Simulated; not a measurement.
# Si2YIr3, r2SCAN: a self-consistent calculation at fixed positions

Program: an electronic-structure code (development build), plane waves with its own PAW datasets. The cell is a known structure type with other elements put in, then strained and with its atoms displaced. It was generated, and needn't be a real material.

## Input

Lengths are in Å, energies in eV and positions fractional. Keys for the starting density, mixing and convergence are left out.

```yaml
crystal:
  lattice:
    - [2.925332, 5.091866, -0.011933]
    - [2.93462, -5.097234, 0.009255]
    - [0.023697, 0.006966, -3.347494]
  atoms:
    - { symbol: Si, position: [0.335321, 0.630291, 0.037267] }
    - { symbol: Si, position: [0.663462, 0.328958, 0.971049] }
    - { symbol: "Y", position: [0.973793, 0.995172, 0.947945] }
    - { symbol: Ir, position: [0.514128, 0.967718, 0.460921] }
    - { symbol: Ir, position: [0.046707, 0.537014, 0.52261] }
    - { symbol: Ir, position: [0.438985, 0.472796, 0.466738] }
kpoints:
  mp_grid: { grid: [4, 4, 5], shift: [0.0, 0.0, 0.0] }
magnetization:
  spin_polarized: false
scf:
  occupations: { method: fermi_dirac }
  lower_state_search: "off"
hamiltonian:
  pseudopotentials: { kind: paw }
  xc: r2scan
basis:
  ecutwfc: 500
```

## Result

- Free energy: -40985.9555 eV per cell, -6830.9926 eV per atom (its zero depends on the PAW datasets)
- Energy extrapolated to zero smearing: -40985.9019 eV per cell
- Valence electrons: 70
- k-points at the start of the run: 42
- Spin: not polarised

Electrons near each atom are the smooth valence density's integral over a sphere (radii in Å: Si 1.40, Y 1.40, Ir 1.40). The spheres may overlap, only waves up to 11 Å⁻¹ are summed, and the values aren't ionic charges.

| Atom | Electrons |
|---|---|
| Si 1 | 5.71 |
| Si 2 | 3.71 |
| Y 3 | 8.75 |
| Ir 4 | 16.29 |
| Ir 5 | 16.46 |
| Ir 6 | 16.67 |

Long-wave Fourier components of the smooth valence density, as its integral over the cell times exp(-iG·r), in electrons:

| h k l | d, Å | Re | Im |
|---|---|---|---|
| 1 -1 0 | 5.095 | -7.72 | 9.26 |
| 0 1 0 | 5.084 | -8.61 | 3.56 |
| 1 0 0 | 5.076 | -8.17 | -6.78 |
| 0 0 1 | 3.348 | -24.1 | -1.68 |
| 1 -2 0 | 2.941 | -1.99 | 5.94 |
| 2 -1 0 | 2.936 | -1.55 | -4.52 |
| 1 1 0 | 2.930 | -3.01 | 10.3 |
| 1 0 1 | 2.806 | 11.4 | 13.0 |
| 1 -1 1 | 2.803 | 13.9 | -3.95 |
| 0 1 1 | 2.801 | 12.7 | -2.34 |
| 1 -1 -1 | 2.792 | 11.5 | -4.79 |
| 0 1 -1 | 2.790 | 12.5 | -2.38 |
| 1 0 -1 | 2.783 | 12.8 | -0.98 |
| 2 -2 0 | 2.547 | 25.9 | -0.82 |

This state isn't known to be the ground state.
